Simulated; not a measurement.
# F2ZrCr, a composed functional: a self-consistent calculation at fixed positions

Program: an electronic-structure code (development build), plane waves with its own PAW datasets. The cell is a known structure type with other elements put in, at an estimated volume. It was generated, and needn't be a real material.

## Input

Lengths are in Å, energies in eV and positions fractional. Keys for the starting density, mixing and convergence are left out.

```yaml
crystal:
  lattice:
    - [3.109008, 0.0, 0.0]
    - [-1.554504, 2.69248, 0.0]
    - [0.0, -1.794983, 5.155284]
  atoms:
    - { symbol: F, position: [0.2416, 0.4832, 0.7248] }
    - { symbol: F, position: [0.7584, 0.5168, 0.2752] }
    - { symbol: Zr, position: [0.0, 0.0, 0.0] }
    - { symbol: Cr, position: [0.5, 0.0, 0.5] }
kpoints:
  mp_grid: { grid: [7, 7, 4], shift: [0.0, 0.5, 0.5] }
magnetization:
  spin_polarized: false
scf:
  occupations: { method: fermi_dirac }
  lower_state_search: "off"
hamiltonian:
  pseudopotentials: { kind: paw }
  xc: { exchange: { rpw86: 0.85, slater: 0.15 }, correlation: lyp }
basis:
  ecutwfc: 420
```

## Result

- Free energy: -9198.5204 eV per cell, -2299.6301 eV per atom (its zero depends on the PAW datasets)
- Energy extrapolated to zero smearing: -9198.4424 eV per cell
- Valence electrons: 40
- k-points at the start of the run: 56
- Spin: not polarised

Electrons near each atom are the smooth valence density's integral over a sphere (radii in Å: F 0.96, Zr 1.40, Cr 1.40). The spheres may overlap, only waves up to 11 Å⁻¹ are summed, and the values aren't ionic charges.

| Atom | Electrons |
|---|---|
| F 1 | 6.83 |
| F 2 | 6.83 |
| Zr 3 | 10.38 |
| Cr 4 | 13.60 |

Long-wave Fourier components of the smooth valence density, as its integral over the cell times exp(-iG·r), in electrons:

| h k l | d, Å | Re | Im |
|---|---|---|---|
| 0 0 1 | 5.155 | -4.80 | 0.00 |
| 0 1 -1 | 2.653 | -3.16 | 0.00 |
| 1 0 0 | 2.653 | -3.16 | 0.00 |
| 1 -1 0 | 2.653 | -3.16 | 0.00 |
| 0 0 2 | 2.578 | 4.18 | 0.00 |
| 0 1 0 | 2.543 | 3.60 | 0.00 |
| 1 0 -1 | 2.543 | 3.60 | 0.00 |
| 1 -1 1 | 2.543 | 3.60 | 0.00 |
| 0 1 -2 | 2.209 | 19.7 | 0.00 |
| 1 0 1 | 2.209 | 19.7 | 0.00 |
| 1 -1 -1 | 2.209 | 19.7 | 0.00 |
| 1 0 -2 | 2.031 | -1.42 | 0.00 |
| 1 -1 2 | 2.031 | -1.42 | 0.00 |
| 0 1 1 | 2.031 | -1.42 | 0.00 |

This state isn't known to be the ground state.
